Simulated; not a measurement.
# LaBr6YRb2, a composed functional: a self-consistent calculation at fixed positions

Program: an electronic-structure code (development build), plane waves with its own PAW datasets. The cell is a known structure type with other elements put in, at an estimated volume. It was generated, and needn't be a real material.

## Input

Lengths are in Å, energies in eV and positions fractional. Keys for the starting density, mixing and convergence are left out.

```yaml
crystal:
  lattice:
    - [0.0, 7.940878, 0.0]
    - [7.940878, 0.0, 0.0]
    - [3.970439, 3.970439, -5.689295]
  atoms:
    - { symbol: La, position: [0.0, 0.0, 0.0] }
    - { symbol: Br, position: [0.2501, 0.2501, 0.4998] }
    - { symbol: Br, position: [0.7499, 0.7499, 0.5002] }
    - { symbol: "Y", position: [0.5, 0.5, 0.0] }
    - { symbol: Br, position: [0.2507, 0.2507, 0.0] }
    - { symbol: Br, position: [0.2507, 0.7493, 0.0] }
    - { symbol: Br, position: [0.7493, 0.7493, 0.0] }
    - { symbol: Br, position: [0.7493, 0.2507, 0.0] }
    - { symbol: Rb, position: [0.75, 0.25, 0.5] }
    - { symbol: Rb, position: [0.25, 0.75, 0.5] }
kpoints:
  mp_grid: { grid: [3, 3, 3], shift: [0.0, 0.0, 0.5] }
magnetization:
  spin_polarized: false
scf:
  occupations: { method: fermi_dirac }
  lower_state_search: "off"
hamiltonian:
  pseudopotentials: { kind: paw }
  xc: { exchange: { b88: 0.52, rpbe: 0.48 }, correlation: pbe }
basis:
  ecutwfc: 420
```

## Result

- Free energy: -33450.6638 eV per cell, -3345.0664 eV per atom (its zero depends on the PAW datasets)
- Energy extrapolated to zero smearing: -33450.5737 eV per cell
- Valence electrons: 82
- k-points at the start of the run: 6
- Spin: not polarised

Electrons near each atom are the smooth valence density's integral over a sphere (radii in Å: La 1.40, Br 1.40, Y 1.40, Rb 1.40). The spheres may overlap, only waves up to 11 Å⁻¹ are summed, and the values aren't ionic charges.

| Atom | Electrons |
|---|---|
| La 1 | 8.39 |
| Br 2 | 6.17 |
| Br 3 | 6.17 |
| Y 4 | 8.97 |
| Br 5 | 6.18 |
| Br 6 | 6.18 |
| Br 7 | 6.18 |
| Br 8 | 6.18 |
| Rb 9 | 7.43 |
| Rb 10 | 7.43 |

Long-wave Fourier components of the smooth valence density, as its integral over the cell times exp(-iG·r), in electrons:

| h k l | d, Å | Re | Im |
|---|---|---|---|
| 0 1 0 | 6.512 | -0.58 | 0.00 |
| 0 1 1 | 6.512 | -0.58 | 0.00 |
| 1 0 0 | 6.512 | -0.58 | 0.00 |
| 1 0 1 | 6.512 | -0.58 | 0.00 |
| 0 0 1 | 5.689 | 13.9 | 0.00 |
| 1 1 1 | 5.615 | 13.8 | 0.00 |
| 1 -1 0 | 5.615 | 13.8 | 0.00 |
| 1 1 0 | 3.996 | 15.3 | 0.00 |
| 1 1 2 | 3.996 | 15.3 | 0.00 |
| 1 -1 1 | 3.996 | 15.3 | 0.00 |
| 1 -1 -1 | 3.996 | 15.3 | 0.00 |
| 0 2 1 | 3.970 | 15.2 | 0.00 |
| 2 0 1 | 3.970 | 15.2 | 0.00 |
| 0 1 2 | 3.422 | -1.14 | 0.00 |

This state isn't known to be the ground state.
